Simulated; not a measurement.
# O4Zr2, PBE: a self-consistent calculation at fixed positions

Program: an electronic-structure code (development build), plane waves with its own PAW datasets. The cell is strained, with displaced atoms. It was generated, and needn't be a real material.

## Input

Lengths are in Å, energies in eV and positions fractional. Keys for the starting density, mixing and convergence are left out.

```yaml
crystal:
  lattice:
    - [3.51458612, -0.00982476, -0.015705]
    - [-0.00982476, 3.53468287, -0.01836617]
    - [-0.02265837, -0.02649778, 5.03594177]
  atoms:
    - { symbol: O, position: [0.00101732, 0.49877909, 0.0481806] }
    - { symbol: O, position: [0.00143203, 0.49584101, 0.54964412] }
    - { symbol: O, position: [0.50172405, 0.00112214, 0.45140909] }
    - { symbol: O, position: [0.49985554, 0.00320002, 0.95045498] }
    - { symbol: Zr, position: [0.99962116, 0.00222643, 0.99687666] }
    - { symbol: Zr, position: [0.50211792, 0.50136265, 0.4992324] }
kpoints:
  mp_grid: { grid: [5, 5, 4], shift: [0.0, 0.0, 0.0] }
magnetization:
  spin_polarized: false
scf:
  occupations: { method: fermi_dirac }
  lower_state_search: "off"
hamiltonian:
  pseudopotentials: { kind: paw }
  xc: pbe
basis:
  ecutwfc: 420
```

## Result

- Free energy: -10635.8438 eV per cell, -1772.6406 eV per atom (its zero depends on the PAW datasets)
- Energy extrapolated to zero smearing: -10635.8438 eV per cell
- Valence electrons: 48
- k-points at the start of the run: 51
- Spin: not polarised

Electrons near each atom are the smooth valence density's integral over a sphere (radii in Å: O 0.95, Zr 1.40). The spheres may overlap, only waves up to 11 Å⁻¹ are summed, and the values aren't ionic charges.

| Atom | Electrons |
|---|---|
| O 1 | 6.08 |
| O 2 | 6.09 |
| O 3 | 6.08 |
| O 4 | 6.10 |
| Zr 5 | 12.37 |
| Zr 6 | 12.37 |

Long-wave Fourier components of the smooth valence density, as its integral over the cell times exp(-iG·r), in electrons:

| h k l | d, Å | Re | Im |
|---|---|---|---|
| 0 0 1 | 5.036 | 0.00 | 0.21 |
| 0 1 0 | 3.534 | 0.00 | -0.34 |
| 1 0 0 | 3.514 | 0.00 | 0.08 |
| 0 1 -1 | 2.907 | 11.5 | -0.24 |
| 1 0 -1 | 2.894 | 11.5 | -0.26 |
| 0 1 1 | 2.879 | 11.4 | 0.02 |
| 1 0 1 | 2.870 | 11.4 | 0.05 |
| 0 0 2 | 2.518 | 23.2 | 0.26 |
| 1 -1 0 | 2.499 | -6.62 | 0.18 |
| 1 1 0 | 2.485 | -6.62 | -0.08 |
| 1 1 -1 | 2.241 | -0.02 | 0.09 |
| 1 -1 1 | 2.240 | 0.00 | -0.06 |
| 1 -1 -1 | 2.238 | -0.01 | -0.08 |
| 1 1 1 | 2.216 | 0.01 | 0.10 |

This state isn't known to be the ground state.
